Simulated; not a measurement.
# Zn2Se2, Hartree-Fock: a self-consistent calculation at fixed positions

Program: an electronic-structure code (development build), plane waves with its own PAW datasets. The cell is strained, with displaced atoms. It was generated, and needn't be a real material.

## Input

Lengths are in Å, energies in eV and positions fractional. Keys for the starting density, mixing and convergence are left out.

```yaml
crystal:
  lattice:
    - [-2.848107, 5.71738, 2.780781]
    - [2.836234, -0.018887, 2.806682]
    - [2.803204, 2.829167, 0.014143]
  atoms:
    - { symbol: Zn, position: [0.990194, 0.948313, 0.062633] }
    - { symbol: Zn, position: [0.49071, 0.492457, 0.008439] }
    - { symbol: Se, position: [0.132928, 0.299183, 0.267521] }
    - { symbol: Se, position: [0.565753, 0.820841, 0.298257] }
kpoints:
  mp_grid: { grid: [2, 3, 4], shift: [0, 0, 0] }
magnetization:
  spin_polarized: false
scf:
  occupations: { method: fermi_dirac, width: 0.0135 }
hamiltonian:
  pseudopotentials: { kind: paw }
  xc: hf
basis:
  ecutwfc: 420
```

## Result

The hybrid ran on the mesh above. Its free energy and density were then corrected to a 3×5×6 mesh, by adding the change that a PBE run showed between the two meshes.

- Free energy: -17423.8736 eV per cell, -4355.9684 eV per atom (its zero depends on the PAW datasets)
- Valence electrons: 56
- k-points at the start of the run: 14
- Spin: not polarised

Electrons near each atom are the smooth valence density's integral over a sphere (radii in Å: Zn 1.40, Se 1.40). The spheres may overlap, only waves up to 11 Å⁻¹ are summed, and the values aren't ionic charges.

| Atom | Electrons |
|---|---|
| Zn 1 | 11.08 |
| Zn 2 | 11.51 |
| Se 3 | 15.30 |
| Se 4 | 15.31 |

Long-wave Fourier components of the smooth valence density, as its integral over the cell times exp(-iG·r), in electrons:

| h k l | d, Å | Re | Im |
|---|---|---|---|
| 1 0 0 | 6.524 | -3.60 | -4.96 |
| 1 0 1 | 3.410 | -2.31 | -0.98 |
| 0 1 1 | 3.400 | -2.18 | -3.78 |
| 0 1 0 | 3.390 | 1.02 | 1.81 |
| 1 -1 0 | 3.283 | 22.8 | 19.4 |
| 2 0 0 | 3.262 | 24.2 | -17.9 |
| 1 1 1 | 3.254 | 9.35 | 22.0 |
| 0 0 1 | 3.232 | 12.2 | -26.2 |
| 2 0 1 | 2.848 | -3.73 | -4.00 |
| 1 -1 -1 | 2.822 | -3.19 | 2.39 |
| 1 1 0 | 2.793 | -1.66 | -7.20 |
| 2 -1 0 | 2.621 | 5.79 | -9.28 |
| 2 1 1 | 2.587 | 4.81 | -1.78 |
| 1 0 -1 | 2.561 | 4.60 | 0.13 |

This state isn't known to be the ground state.
